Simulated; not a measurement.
# F12Bi4, PBEsol: a self-consistent calculation at fixed positions

Program: an electronic-structure code (development build), plane waves with its own PAW datasets. The cell is a slab in vacuum. It was generated, and needn't be a real material.

## Input

Lengths are in Å, energies in eV and positions fractional. Keys for the starting density, mixing and convergence are left out.

```yaml
crystal:
  lattice:
    - [5.461256, 0.0, 0.0]
    - [-0.136898, -7.368181, 0.0]
    - [0.0, 0.0, 21.3820338]
  atoms:
    - { symbol: F, position: [0.337699, 0.745343, 0.48063803] }
    - { symbol: F, position: [0.170022, 0.745744, 0.63842403] }
    - { symbol: F, position: [0.86294, 0.245564, 0.59676458] }
    - { symbol: F, position: [0.653134, 0.242594, 0.4461424] }
    - { symbol: F, position: [0.851232, 0.927429, 0.51323898] }
    - { symbol: F, position: [0.647987, 0.943455, 0.36157597] }
    - { symbol: F, position: [0.391675, 0.458383, 0.5582152] }
    - { symbol: F, position: [0.139714, 0.450849, 0.40523674] }
    - { symbol: Bi, position: [0.991232, 0.73776, 0.45288113] }
    - { symbol: Bi, position: [0.527781, 0.769469, 0.59991628] }
    - { symbol: Bi, position: [0.492806, 0.26353, 0.62299639] }
    - { symbol: Bi, position: [0.042806, 0.24902, 0.47699695] }
    - { symbol: F, position: [0.849252, 0.575235, 0.51366627] }
    - { symbol: F, position: [0.634955, 0.561476, 0.37082219] }
    - { symbol: F, position: [0.366762, 0.070169, 0.55800338] }
    - { symbol: F, position: [0.160555, 0.079176, 0.41412213] }
kpoints:
  mp_grid: { grid: [4, 3, 1], shift: [0.0, 0.5, 0.0] }
magnetization:
  spin_polarized: false
scf:
  occupations: { method: fermi_dirac }
hamiltonian:
  pseudopotentials: { kind: paw }
  xc: pbesol
basis:
  ecutwfc: 420
```

## Result

- Free energy: -58564.8927 eV per cell, -3660.3058 eV per atom (its zero depends on the PAW datasets)
- Energy extrapolated to zero smearing: -58564.6797 eV per cell
- Valence electrons: 144
- k-points at the start of the run: 7
- Spin: not polarised

Electrons near each atom are the smooth valence density's integral over a sphere (radii in Å: F 0.96, Bi 1.40). The spheres may overlap, only waves up to 11 Å⁻¹ are summed, and the values aren't ionic charges.

| Atom | Electrons |
|---|---|
| F 1 | 6.69 |
| F 2 | 6.63 |
| F 3 | 6.65 |
| F 4 | 6.58 |
| F 5 | 6.70 |
| F 6 | 6.38 |
| F 7 | 6.66 |
| F 8 | 6.62 |
| Bi 9 | 13.01 |
| Bi 10 | 12.49 |
| Bi 11 | 12.77 |
| Bi 12 | 12.75 |
| F 13 | 6.76 |
| F 14 | 6.40 |
| F 15 | 6.66 |
| F 16 | 6.70 |

Long-wave Fourier components of the smooth valence density, as its integral over the cell times exp(-iG·r), in electrons:

| h k l | d, Å | Re | Im |
|---|---|---|---|
| 0 0 1 | 21.382 | -123 | 6.48 |
| 0 0 2 | 10.691 | 71.0 | -7.79 |
| 0 1 0 | 7.368 | -1.10 | 0.96 |
| 0 0 3 | 7.127 | -15.8 | 2.45 |
| 0 1 1 | 6.966 | 3.43 | 0.16 |
| 0 1 -1 | 6.966 | -1.37 | -0.71 |
| 0 1 2 | 6.067 | -3.75 | -1.93 |
| 0 1 -2 | 6.067 | 2.39 | 0.45 |
| 1 0 0 | 5.460 | -2.41 | -0.66 |
| 0 0 4 | 5.346 | -18.2 | 6.69 |
| 1 0 1 | 5.290 | 2.96 | -12.6 |
| 1 0 -1 | 5.290 | -8.76 | 14.9 |
| 0 1 3 | 5.123 | 1.46 | 1.92 |
| 0 1 -3 | 5.123 | -1.68 | -1.94 |

This state isn't known to be the ground state.
